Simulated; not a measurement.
# Au2PrIn, r2SCAN: a self-consistent calculation at fixed positions

Program: an electronic-structure code (development build), plane waves with its own PAW datasets. The cell is a known structure type with other elements put in, at an estimated volume. It was generated, and needn't be a real material.

## Input

Lengths are in Å, energies in eV and positions fractional. Keys for the starting density, mixing and convergence are left out.

```yaml
crystal:
  lattice:
    - [0.0, 3.491445, 3.491445]
    - [3.491445, 0.0, 3.491445]
    - [3.491445, 3.491445, 0.0]
  atoms:
    - { symbol: Au, position: [0.25, 0.25, 0.25] }
    - { symbol: Au, position: [0.75, 0.75, 0.75] }
    - { symbol: Pr, position: [0.5, 0.5, 0.5] }
    - { symbol: In, position: [0.0, 0.0, 0.0] }
kpoints:
  mp_grid: { grid: [5, 5, 5], shift: [0.0, 0.0, 0.0] }
magnetization:
  spin_polarized: false
scf:
  occupations: { method: fermi_dirac }
  lower_state_search: standard
hamiltonian:
  pseudopotentials: { kind: paw }
  xc: r2scan
basis:
  ecutwfc: 500
```

## Result

- Free energy: -38889.1436 eV per cell, -9722.2859 eV per atom (its zero depends on the PAW datasets)
- Energy extrapolated to zero smearing: -38888.9761 eV per cell
- Valence electrons: 64
- k-points at the start of the run: 10
- Spin: not polarised

Electrons near each atom are the smooth valence density's integral over a sphere (radii in Å: Au 1.40, Pr 1.40, In 1.40). The spheres may overlap, only waves up to 11 Å⁻¹ are summed, and the values aren't ionic charges.

| Atom | Electrons |
|---|---|
| Au 1 | 17.94 |
| Au 2 | 17.94 |
| Pr 3 | 10.45 |
| In 4 | 11.46 |

Long-wave Fourier components of the smooth valence density, as the integral over the cell of the density times exp(-iG·r), in electrons:

| h k l | d, Å | Re | Im |
|---|---|---|---|
| 0 1 0 | 4.032 | 1.55 | 0.00 |
| 1 0 0 | 4.032 | 1.55 | 0.00 |
| 1 1 1 | 4.032 | 1.55 | 0.00 |
| 0 0 1 | 4.032 | 1.55 | 0.00 |
| 1 1 0 | 3.491 | -11.2 | 0.00 |
| 0 1 1 | 3.491 | -11.2 | 0.00 |
| 1 0 1 | 3.491 | -11.2 | 0.00 |
| 0 1 -1 | 2.469 | 29.3 | 0.00 |
| 1 0 -1 | 2.469 | 29.3 | 0.00 |
| 1 2 1 | 2.469 | 29.3 | 0.00 |
| 1 -1 0 | 2.469 | 29.3 | 0.00 |
| 2 1 1 | 2.469 | 29.3 | 0.00 |
| 1 1 2 | 2.469 | 29.3 | 0.00 |
| 0 2 1 | 2.105 | 2.34 | 0.00 |

This state isn't known to be the ground state. Spin polarisation was switched off, and a magnetic state may lie much lower.
